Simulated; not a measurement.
# Ba4Sb4Tl2, r2SCAN: a self-consistent calculation at fixed positions

Program: an electronic-structure code (development build), plane waves with its own PAW datasets. The cell is a known structure type with other elements put in, then strained and with its atoms displaced. It was generated, and needn't be a real material.

## Input

Lengths are in Å, energies in eV and positions fractional. Keys for the starting density, mixing and convergence are left out.

```yaml
crystal:
  lattice:
    - [0.019694, 0.144462, 7.142263]
    - [7.447741, -3.634564, 3.515351]
    - [7.287843, 3.361435, -3.475007]
  atoms:
    - { symbol: Ba, position: [0.323998, 0.063917, 0.651431] }
    - { symbol: Ba, position: [0.689875, 0.953565, 0.311484] }
    - { symbol: Ba, position: [0.221415, 0.655853, 0.061849] }
    - { symbol: Ba, position: [0.817525, 0.336986, 0.949866] }
    - { symbol: Sb, position: [0.269664, 0.821339, 0.392613] }
    - { symbol: Sb, position: [0.697834, 0.161082, 0.612916] }
    - { symbol: Sb, position: [0.208173, 0.389256, 0.818233] }
    - { symbol: Sb, position: [0.791777, 0.579355, 0.201365] }
    - { symbol: Tl, position: [0.230965, 0.493268, 0.495376] }
    - { symbol: Tl, position: [0.777084, 0.494028, 0.519182] }
kpoints:
  mp_grid: { grid: [4, 3, 3], shift: [0.5, 0.0, 0.5] }
magnetization:
  spin_polarized: false
scf:
  occupations: { method: methfessel_paxton, width: 0.0311 }
  lower_state_search: "off"
hamiltonian:
  pseudopotentials: { kind: paw }
  xc: r2scan
basis:
  ecutwfc: 500
```

## Result

- Free energy: -72778.7094 eV per cell, -7277.8709 eV per atom (its zero depends on the PAW datasets)
- Energy extrapolated to zero smearing: -72778.7092 eV per cell
- Valence electrons: 126
- k-points at the start of the run: 18
- Spin: not polarised

Electrons near each atom are the smooth valence density's integral over a sphere (radii in Å: Ba 1.40, Sb 1.40, Tl 1.40). The spheres may overlap, only waves up to 11 Å⁻¹ are summed, and the values aren't ionic charges.

| Atom | Electrons |
|---|---|
| Ba 1 | 7.38 |
| Ba 2 | 7.35 |
| Ba 3 | 7.34 |
| Ba 4 | 7.35 |
| Sb 5 | 13.18 |
| Sb 6 | 13.19 |
| Sb 7 | 13.33 |
| Sb 8 | 13.32 |
| Tl 9 | 11.56 |
| Tl 10 | 11.57 |

Long-wave Fourier components of the smooth valence density, as its integral over the cell times exp(-iG·r), in electrons:

| h k l | d, Å | Re | Im |
|---|---|---|---|
| 0 1 1 | 7.364 | 28.4 | 0.20 |
| 0 1 0 | 6.518 | -25.2 | -3.35 |
| 1 1 0 | 6.440 | -4.42 | 1.13 |
| 1 0 -1 | 6.406 | -1.77 | 1.83 |
| 0 0 1 | 6.325 | -26.0 | -0.57 |
| 1 0 0 | 5.154 | 2.34 | -0.87 |
| 1 1 -1 | 4.943 | 6.57 | 1.32 |
| 1 -1 -1 | 4.268 | 24.7 | 2.67 |
| 1 1 1 | 4.178 | -18.4 | -5.11 |
| 1 2 0 | 4.165 | 25.2 | 11.4 |
| 0 2 1 | 4.118 | -18.4 | -0.88 |
| 1 2 1 | 4.057 | -5.68 | -0.17 |
| 1 0 -2 | 4.046 | -21.6 | -8.59 |
| 1 -1 -2 | 4.032 | -1.46 | -1.95 |

This state isn't known to be the ground state.
